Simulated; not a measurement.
# BaSnAg2Se4, r2SCANh: a self-consistent calculation at fixed positions

Program: an electronic-structure code (development build), plane waves with its own PAW datasets. The cell matches entry 4000566 of the Crystallography Open Database, at 0.999 times its volume per atom.

## Input

Lengths are in Å, energies in eV and positions fractional. Keys for the starting density, mixing and convergence are left out.

```yaml
crystal:
  lattice:
    - [-3.556744, 3.748693, 4.16763]
    - [3.556744, -3.748693, 4.16763]
    - [3.556744, 3.748693, -4.16763]
  atoms:
    - { symbol: Ba, position: [0.0, 0.0, 0.0] }
    - { symbol: Sn, position: [0.5, 0.5, 0.0] }
    - { symbol: Ag, position: [0.69269, 0.19269, 0.5] }
    - { symbol: Ag, position: [0.30731, 0.80731, 0.5] }
    - { symbol: Se, position: [0.52386, 0.53313, 0.40103] }
    - { symbol: Se, position: [0.1321, 0.12283, 0.59897] }
    - { symbol: Se, position: [0.47614, 0.87717, 0.00927] }
    - { symbol: Se, position: [0.8679, 0.46687, 0.99073] }
kpoints:
  mp_grid: { grid: [2, 2, 2], shift: [0, 0, 0] }
magnetization:
  spin_polarized: false
scf:
  occupations: { method: fermi_dirac }
hamiltonian:
  pseudopotentials: { kind: paw }
  xc: r2scanh
basis:
  ecutwfc: 500
```

## Result

The hybrid ran on the mesh above. Its free energy and density were then corrected to a 3×4×4 mesh, by adding the change that an r2SCAN run showed between the two meshes.

- Free energy: -49129.0633 eV per cell, -6141.1329 eV per atom (its zero depends on the PAW datasets)
- Valence electrons: 126
- k-points at the start of the run: 5
- Spin: not polarised

Electrons near each atom are the smooth valence density's integral over a sphere (radii in Å: Ba 1.40, Sn 1.40, Ag 1.40, Se 1.40). The spheres may overlap, only waves up to 11 Å⁻¹ are summed, and the values aren't ionic charges.

| Atom | Electrons |
|---|---|
| Ba 1 | 7.28 |
| Sn 2 | 12.33 |
| Ag 3 | 18.02 |
| Ag 4 | 18.02 |
| Se 5 | 15.12 |
| Se 6 | 15.12 |
| Se 7 | 15.12 |
| Se 8 | 15.12 |

Long-wave Fourier components of the smooth valence density, as its integral over the cell times exp(-iG·r), in electrons:

| h k l | d, Å | Re | Im |
|---|---|---|---|
| 0 1 -1 | 5.574 | -25.3 | 0.00 |
| 1 0 0 | 5.574 | -25.3 | 0.00 |
| 0 1 0 | 5.411 | -0.31 | 0.00 |
| 1 0 -1 | 5.411 | -0.31 | 0.00 |
| 0 0 1 | 5.160 | -9.89 | 0.00 |
| 1 -1 0 | 5.160 | -9.89 | 0.00 |
| 1 1 -1 | 4.168 | -36.2 | 0.00 |
| 1 -1 1 | 3.749 | 4.70 | 0.00 |
| 1 -1 -1 | 3.557 | 0.98 | 0.00 |
| 0 2 -1 | 3.242 | 30.1 | 34.5 |
| 1 1 -2 | 3.242 | 30.1 | -34.5 |
| 2 0 -1 | 3.242 | 30.1 | 34.5 |
| 1 1 0 | 3.242 | 30.1 | -34.5 |
| 0 1 -2 | 3.081 | 8.93 | 23.8 |

This state isn't known to be the ground state.
